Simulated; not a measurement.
# F6NaMnCs2, LDA with spin-orbit coupling: a self-consistent calculation at fixed positions

Program: an electronic-structure code (development build), plane waves with its own PAW datasets. The cell is strained, with displaced atoms. It was generated, and needn't be a real material.

## Input

Lengths are in Å, energies in eV and positions fractional. Keys for the starting density, mixing and convergence are left out.

```yaml
crystal:
  lattice:
    - [0.194136, 4.378684, 4.562841]
    - [4.143288, 0.08648, 4.670496]
    - [4.124038, 4.467089, 0.10573]
  atoms:
    - { symbol: F, position: [0.789017, 0.222029, 0.208493] }
    - { symbol: F, position: [0.231236, 0.776231, 0.214753] }
    - { symbol: F, position: [0.210435, 0.790773, 0.78815] }
    - { symbol: F, position: [0.76877, 0.230994, 0.79726] }
    - { symbol: F, position: [0.215176, 0.22161, 0.783566] }
    - { symbol: F, position: [0.768599, 0.789083, 0.221037] }
    - { symbol: Na, position: [0.502081, 0.499383, 0.491874] }
    - { symbol: Mn, position: [0.994738, 0.000718, 0.019872] }
    - { symbol: Cs, position: [0.244602, 0.26318, 0.239196] }
    - { symbol: Cs, position: [0.749395, 0.743567, 0.736334] }
kpoints:
  mp_grid: { grid: [4, 4, 4], shift: [0.0, 0.5, 0.0] }
magnetization:
  noncollinear: true
  spin_orbit: true
scf:
  occupations: { method: fermi_dirac, width: 0.0884 }
hamiltonian:
  pseudopotentials: { kind: paw_fr }
  xc: lda
basis:
  ecutwfc: 420
```

## Result

- Free energy: -21096.9378 eV per cell, -2109.6938 eV per atom (its zero depends on the PAW datasets)
- Energy extrapolated to zero smearing: -21096.7831 eV per cell
- Valence electrons: 84
- k-points at the start of the run: 32
- Spin: spinor wavefunctions, with every site's spin moment under 0.01 μB

Electrons near each atom are the smooth valence density's integral over a sphere (radii in Å: F 0.96, Na 1.40, Mn 1.40, Cs 1.40). The spheres may overlap, only waves up to 11 Å⁻¹ are summed, and the values aren't ionic charges.

| Atom | Electrons |
|---|---|
| F 1 | 6.80 |
| F 2 | 6.69 |
| F 3 | 6.72 |
| F 4 | 6.67 |
| F 5 | 6.66 |
| F 6 | 6.66 |
| Na 7 | 8.27 |
| Mn 8 | 16.29 |
| Cs 9 | 6.70 |
| Cs 10 | 6.70 |

Long-wave Fourier components of the smooth valence density, as its integral over the cell times exp(-iG·r), in electrons:

| h k l | d, Å | Re | Im |
|---|---|---|---|
| 1 1 1 | 5.131 | 13.9 | -1.70 |
| 0 1 0 | 4.985 | 11.6 | -0.30 |
| 0 0 1 | 4.963 | 13.8 | -2.04 |
| 1 0 0 | 4.819 | 11.9 | 0.61 |
| 1 1 0 | 4.559 | 22.7 | -0.68 |
| 1 0 1 | 4.377 | 22.7 | -0.76 |
| 0 1 1 | 4.030 | 23.2 | -2.65 |
| 0 1 -1 | 3.161 | 14.3 | -0.23 |
| 2 1 1 | 3.154 | 13.9 | -0.08 |
| 1 2 1 | 3.097 | 14.1 | -0.32 |
| 1 1 2 | 3.028 | 14.2 | 0.28 |
| 1 0 -1 | 2.948 | 13.4 | 0.66 |
| 1 -1 0 | 2.905 | 12.8 | 0.76 |
| 2 2 1 | 2.757 | 1.34 | -1.32 |

A later search on this cell and these settings reached a state 133 meV per atom lower, so the state above isn't the ground state.
